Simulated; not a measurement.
# Mg2La2Ge2, r2SCAN with spin-orbit coupling: a self-consistent calculation at fixed positions

Program: an electronic-structure code (development build), plane waves with its own PAW datasets. The cell is a known structure type with other elements put in, at an estimated volume. It was generated, and needn't be a real material.

## Input

Lengths are in Å, energies in eV and positions fractional. Keys for the starting density, mixing and convergence are left out.

```yaml
crystal:
  lattice:
    - [4.363633, 0.0, 0.0]
    - [0.0, 4.363633, 0.0]
    - [0.0, 0.0, 7.312259]
  atoms:
    - { symbol: Mg, position: [0.0, 0.0, 0.0] }
    - { symbol: Mg, position: [0.5, 0.5, 0.0] }
    - { symbol: La, position: [0.0, 0.5, 0.33] }
    - { symbol: La, position: [0.5, 0.0, 0.67] }
    - { symbol: Ge, position: [0.0, 0.5, 0.83] }
    - { symbol: Ge, position: [0.5, 0.0, 0.17] }
kpoints:
  mp_grid: { grid: [4, 4, 3], shift: [0.5, 0.5, 0.0] }
magnetization:
  noncollinear: true
  spin_orbit: true
scf:
  occupations: { method: fermi_dirac }
hamiltonian:
  pseudopotentials: { kind: paw_fr }
  xc: r2scan
basis:
  ecutwfc: 500
```

## Result

- Free energy: -24957.0092 eV per cell, -4159.5015 eV per atom (its zero depends on the PAW datasets)
- Energy extrapolated to zero smearing: -24956.9226 eV per cell
- Valence electrons: 70
- k-points at the start of the run: 6
- Spin: spinor wavefunctions, with every site's spin moment under 0.01 μB

Electrons near each atom are the smooth valence density's integral over a sphere (radii in Å: Mg 1.40, La 1.40, Ge 1.40). The spheres may overlap, only waves up to 11 Å⁻¹ are summed, and the values aren't ionic charges.

| Atom | Electrons |
|---|---|
| Mg 1 | 9.43 |
| Mg 2 | 9.43 |
| La 3 | 8.20 |
| La 4 | 8.20 |
| Ge 5 | 13.22 |
| Ge 6 | 13.22 |

Long-wave Fourier components of the smooth valence density, as its integral over the cell times exp(-iG·r), in electrons:

| h k l | d, Å | Re | Im |
|---|---|---|---|
| 0 0 1 | 7.312 | 22.4 | 0.00 |
| 0 1 1 | 3.747 | 0.00 | -9.65 |
| 0 1 -1 | 3.747 | 0.00 | 9.65 |
| 1 0 1 | 3.747 | 0.00 | 9.65 |
| 1 0 -1 | 3.747 | 0.00 | -9.65 |
| 0 0 2 | 3.656 | -2.00 | 0.00 |
| 1 1 0 | 3.086 | -13.6 | 0.00 |
| 1 -1 0 | 3.086 | -13.6 | 0.00 |
| 1 1 1 | 2.843 | 8.16 | 0.00 |
| 1 1 -1 | 2.843 | 8.16 | 0.00 |
| 1 -1 1 | 2.843 | 8.16 | 0.00 |
| 1 -1 -1 | 2.843 | 8.16 | 0.00 |
| 0 1 2 | 2.803 | 0.00 | -21.7 |
| 0 1 -2 | 2.803 | 0.00 | 21.7 |

This state isn't known to be the ground state.
